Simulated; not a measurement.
# Ni4Sb4Se4, a composed functional: a self-consistent calculation at fixed positions

Program: an electronic-structure code (development build), plane waves with its own PAW datasets. The cell is strained, with displaced atoms. It was generated, and needn't be a real material.

## Input

Lengths are in Å, energies in eV and positions fractional. Keys for the starting density, mixing and convergence are left out.

```yaml
crystal:
  lattice:
    - [5.91511, -0.001227, 0.009071]
    - [-0.001227, 5.837612, -0.01749]
    - [0.009071, -0.01749, 5.796616]
  atoms:
    - { symbol: Ni, position: [0.923318, 0.019657, 0.97347] }
    - { symbol: Ni, position: [0.497963, 0.012586, 0.450435] }
    - { symbol: Ni, position: [0.51325, 0.498971, 0.036301] }
    - { symbol: Ni, position: [0.004622, 0.446252, 0.549741] }
    - { symbol: Sb, position: [0.632923, 0.585574, 0.628464] }
    - { symbol: Sb, position: [0.902468, 0.353454, 0.138293] }
    - { symbol: Sb, position: [0.072692, 0.870871, 0.389378] }
    - { symbol: Sb, position: [0.351564, 0.157471, 0.876303] }
    - { symbol: Se, position: [0.386285, 0.357685, 0.39327] }
    - { symbol: Se, position: [0.11442, 0.618165, 0.885085] }
    - { symbol: Se, position: [0.84807, 0.121971, 0.633988] }
    - { symbol: Se, position: [0.579432, 0.870057, 0.175986] }
kpoints:
  mp_grid: { grid: [3, 3, 3], shift: [0.0, 0.0, 0.0] }
magnetization:
  spin_polarized: false
scf:
  occupations: { method: gaussian, width: 0.2716 }
  lower_state_search: "off"
hamiltonian:
  pseudopotentials: { kind: paw }
  xc: { exchange: { rpbe: 0.62, slater: 0.38 }, correlation: lda }
basis:
  ecutwfc: 420
```

## Result

- Free energy: -71073.7432 eV per cell, -5922.8119 eV per atom (its zero depends on the PAW datasets)
- Energy extrapolated to zero smearing: -71073.6227 eV per cell
- Valence electrons: 196
- k-points at the start of the run: 14
- Spin: not polarised

Electrons near each atom are the smooth valence density's integral over a sphere (radii in Å: Ni 1.38, Sb 1.40, Se 1.40). The spheres may overlap, only waves up to 11 Å⁻¹ are summed, and the values aren't ionic charges.

| Atom | Electrons |
|---|---|
| Ni 1 | 18.37 |
| Ni 2 | 18.92 |
| Ni 3 | 18.12 |
| Ni 4 | 18.35 |
| Sb 5 | 13.37 |
| Sb 6 | 13.52 |
| Sb 7 | 13.26 |
| Sb 8 | 13.19 |
| Se 9 | 15.57 |
| Se 10 | 15.31 |
| Se 11 | 15.74 |
| Se 12 | 16.03 |

Long-wave Fourier components of the smooth valence density, as its integral over the cell times exp(-iG·r), in electrons:

| h k l | d, Å | Re | Im |
|---|---|---|---|
| 1 0 0 | 5.915 | -0.47 | 9.05 |
| 0 1 0 | 5.838 | -1.51 | -14.9 |
| 0 0 1 | 5.796 | -3.82 | -2.27 |
| 1 -1 0 | 4.156 | -0.02 | 13.2 |
| 1 1 0 | 4.154 | -0.64 | 7.09 |
| 1 0 1 | 4.146 | 1.29 | 20.9 |
| 1 0 -1 | 4.134 | 2.73 | -19.2 |
| 0 1 -1 | 4.126 | -8.30 | 14.0 |
| 0 1 1 | 4.101 | 2.30 | -1.50 |
| 1 -1 1 | 3.388 | 23.4 | 6.25 |
| 1 1 -1 | 3.380 | 28.9 | -4.36 |
| 1 1 1 | 3.373 | 21.9 | 7.87 |
| 1 -1 -1 | 3.367 | 20.5 | 6.72 |
| 2 0 0 | 2.958 | 58.4 | 10.6 |

This state isn't known to be the ground state.
